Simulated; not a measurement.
# YGe2Rh2H4PtNa2, a composed functional: a self-consistent calculation at fixed positions

Program: an electronic-structure code (development build), plane waves with its own PAW datasets. The cell is a stack of two films. It was generated, and needn't be a real material.

## Input

Lengths are in Å, energies in eV and positions fractional. Keys for the starting density, mixing and convergence are left out.

```yaml
crystal:
  lattice:
    - [4.479269, -0.001475, -0.014499]
    - [-2.128329, 4.848272, 0.012971]
    - [-0.02688, 0.010328, 8.330521]
  atoms:
    - { symbol: "Y", position: [0.772774, 0.370934, 0.137256] }
    - { symbol: Ge, position: [0.437916, 0.717895, 0.325692] }
    - { symbol: Ge, position: [0.228135, 0.271749, 0.427456] }
    - { symbol: Rh, position: [0.498876, 0.824919, 0.039053] }
    - { symbol: Rh, position: [0.02089, 0.925991, 0.262893] }
    - { symbol: H, position: [0.679515, 0.830416, 0.827606] }
    - { symbol: H, position: [0.242767, 0.424019, 0.830716] }
    - { symbol: H, position: [0.364793, 0.224271, 0.611047] }
    - { symbol: H, position: [0.848173, 0.664513, 0.605249] }
    - { symbol: Pt, position: [0.548699, 0.538031, 0.709156] }
    - { symbol: Na, position: [0.884871, 0.167005, 0.610494] }
    - { symbol: Na, position: [0.18992, 0.894361, 0.849637] }
kpoints:
  mp_grid: { grid: [5, 4, 2], shift: [0.0, 0.5, 0.5] }
magnetization:
  spin_polarized: false
scf:
  occupations: { method: fermi_dirac }
  lower_state_search: "off"
hamiltonian:
  pseudopotentials: { kind: paw }
  xc:
    exchange: { pbe: { weight: 1.0, kappa: 0.985, mu: 0.2515 } }
    correlation: pbe
basis:
  ecutwfc: 420
```

## Result

- Free energy: -40979.3382 eV per cell, -3414.9449 eV per atom (its zero depends on the PAW datasets)
- Energy extrapolated to zero smearing: -40979.2697 eV per cell
- Valence electrons: 113
- k-points at the start of the run: 20
- Spin: not polarised

Electrons near each atom are the smooth valence density's integral over a sphere (radii in Å: Y 1.40, Ge 1.40, Rh 1.40, H 0.66, Pt 1.40, Na 1.40). The spheres may overlap, only waves up to 11 Å⁻¹ are summed, and the values aren't ionic charges.

| Atom | Electrons |
|---|---|
| Y 1 | 8.79 |
| Ge 2 | 13.20 |
| Ge 3 | 13.56 |
| Rh 4 | 16.33 |
| Rh 5 | 16.48 |
| H 6 | 0.70 |
| H 7 | 0.72 |
| H 8 | 0.74 |
| H 9 | 0.81 |
| Pt 10 | 17.40 |
| Na 11 | 8.71 |
| Na 12 | 8.64 |

Long-wave Fourier components of the smooth valence density, as its integral over the cell times exp(-iG·r), in electrons:

| h k l | d, Å | Re | Im |
|---|---|---|---|
| 0 0 1 | 8.330 | -3.74 | -13.3 |
| 0 1 0 | 4.848 | 4.69 | 15.1 |
| 0 1 1 | 4.194 | 15.2 | 6.32 |
| 0 1 -1 | 4.185 | 1.41 | 32.9 |
| 0 0 2 | 4.165 | -15.6 | -0.25 |
| 1 0 0 | 4.101 | -12.9 | -8.19 |
| 1 -1 0 | 4.031 | 19.4 | 13.5 |
| 1 0 -1 | 3.686 | -2.51 | 15.1 |
| 1 0 1 | 3.672 | -15.4 | -1.36 |
| 1 -1 -1 | 3.638 | -26.7 | -9.26 |
| 1 -1 1 | 3.619 | -16.3 | -2.95 |
| 0 1 2 | 3.163 | -4.49 | -4.52 |
| 0 1 -2 | 3.155 | 13.1 | -19.4 |
| 1 0 -2 | 2.929 | -32.1 | -5.32 |

This state isn't known to be the ground state.
